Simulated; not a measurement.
# Ge3La, r2SCAN: a self-consistent calculation at fixed positions

Program: an electronic-structure code (development build), plane waves with its own PAW datasets. The cell is a crystal's, with a point defect. It was generated, and needn't be a real material.

## Input

Lengths are in Å, energies in eV and positions fractional. Keys for the starting density, mixing and convergence are left out.

```yaml
crystal:
  lattice:
    - [4.250999, -0.012281, 0.008175]
    - [-0.012281, 4.300999, 0.006646]
    - [0.008175, 0.006646, 4.147552]
  atoms:
    - { symbol: Ge, position: [0.993285, 0.034104, 0.999538] }
    - { symbol: Ge, position: [0.03362, 0.512069, 0.50793] }
    - { symbol: Ge, position: [0.509443, 0.023789, 0.529218] }
    - { symbol: La, position: [0.453102, 0.496719, 0.031816] }
kpoints:
  mp_grid: { grid: [4, 4, 4], shift: [0.0, 0.5, 0.5] }
magnetization:
  spin_polarized: false
scf:
  occupations: { method: gaussian, width: 0.2517 }
  lower_state_search: "off"
hamiltonian:
  pseudopotentials: { kind: paw }
  xc: r2scan
basis:
  ecutwfc: 500
```

## Result

- Free energy: -19173.7879 eV per cell, -4793.4470 eV per atom (its zero depends on the PAW datasets)
- Energy extrapolated to zero smearing: -19173.7582 eV per cell
- Valence electrons: 53
- k-points at the start of the run: 32
- Spin: not polarised

Electrons near each atom are the smooth valence density's integral over a sphere (radii in Å: Ge 1.40, La 1.40). The spheres may overlap, only waves up to 11 Å⁻¹ are summed, and the values aren't ionic charges.

| Atom | Electrons |
|---|---|
| Ge 1 | 12.96 |
| Ge 2 | 13.03 |
| Ge 3 | 12.94 |
| La 4 | 8.58 |

Long-wave Fourier components of the smooth valence density, as its integral over the cell times exp(-iG·r), in electrons:

| h k l | d, Å | Re | Im |
|---|---|---|---|
| 0 1 0 | 4.301 | 4.52 | -3.42 |
| 1 0 0 | 4.251 | 4.97 | -3.13 |
| 0 0 1 | 4.147 | -4.91 | 1.39 |
| 1 -1 0 | 3.032 | -6.02 | 4.02 |
| 1 1 0 | 3.015 | -5.45 | 4.38 |
| 0 1 1 | 2.990 | 6.02 | 0.61 |
| 0 1 -1 | 2.981 | 5.60 | -3.54 |
| 1 0 1 | 2.974 | 5.77 | 0.21 |
| 1 0 -1 | 2.963 | 6.26 | 1.26 |
| 1 -1 1 | 2.448 | 27.6 | 0.02 |
| 1 -1 -1 | 2.447 | 27.1 | 4.87 |
| 1 1 1 | 2.444 | 26.8 | -7.19 |
| 1 1 -1 | 2.433 | 27.2 | -2.43 |
| 0 2 0 | 2.151 | 23.7 | -6.56 |

This state isn't known to be the ground state.
